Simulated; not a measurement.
# Ga2, a composed functional with spin-orbit coupling: a self-consistent calculation at fixed positions

Program: an electronic-structure code (development build), plane waves with its own PAW datasets. The cell is a crystal's, with a point defect. It was generated, and needn't be a real material.

## Input

Lengths are in Å, energies in eV and positions fractional. Keys for the starting density, mixing and convergence are left out.

```yaml
crystal:
  lattice:
    - [4.128902, 0.022545, -0.035174]
    - [-2.044926, 3.590159, 0.002381]
    - [-0.034458, -0.017201, 4.107212]
  atoms:
    - { symbol: Ga, position: [0.319937, 0.633129, 0.510946] }
    - { symbol: Ga, position: [0.680358, 0.372368, 0.526764] }
kpoints:
  mp_grid: { grid: [3, 3, 3], shift: [0, 0, 0] }
magnetization:
  noncollinear: true
  spin_orbit: true
scf:
  occupations: { method: gaussian, width: 0.0879 }
hamiltonian:
  pseudopotentials: { kind: paw_fr }
  xc: { exchange: pbesol, correlation: pbesol, exx: { coeff: 0.301 } }
basis:
  ecutwfc: 420
```

## Result

The hybrid ran on the mesh above. Its free energy and density were then corrected to a 5×5×5 mesh, by adding the change that a PBEsol run showed between the two meshes.

- Free energy: -7511.7897 eV per cell, -3755.8948 eV per atom (its zero depends on the PAW datasets)
- Valence electrons: 26
- k-points at the start of the run: 14
- Spin: spinor wavefunctions, with every site's spin moment under 0.01 μB

Electrons near each atom are the smooth valence density's integral over a sphere (radii in Å: Ga 1.40). The spheres may overlap, only waves up to 11 Å⁻¹ are summed, and the values aren't ionic charges.

| Atom | Electrons |
|---|---|
| Ga 1 | 12.06 |
| Ga 2 | 12.06 |

Long-wave Fourier components of the smooth valence density, as its integral over the cell times exp(-iG·r), in electrons:

| h k l | d, Å | Re | Im |
|---|---|---|---|
| 0 0 1 | 4.107 | -20.8 | 2.47 |
| 0 1 0 | 3.601 | -13.4 | 0.23 |
| 1 0 0 | 3.598 | -8.33 | 0.01 |
| 1 -1 0 | 3.565 | -7.24 | -0.12 |
| 1 0 -1 | 2.732 | 8.01 | 0.94 |
| 0 1 -1 | 2.719 | 11.1 | 1.13 |
| 1 -1 -1 | 2.706 | 5.51 | 0.75 |
| 0 1 1 | 2.697 | 12.2 | -1.67 |
| 1 0 1 | 2.682 | 6.42 | -0.77 |
| 1 -1 1 | 2.678 | 7.04 | -0.72 |
| 1 1 0 | 2.085 | 13.5 | -0.25 |
| 1 -2 0 | 2.066 | 13.1 | 0.44 |
| 2 -1 0 | 2.064 | 13.9 | 0.21 |
| 0 0 2 | 2.053 | 14.1 | -3.40 |

This state isn't known to be the ground state.
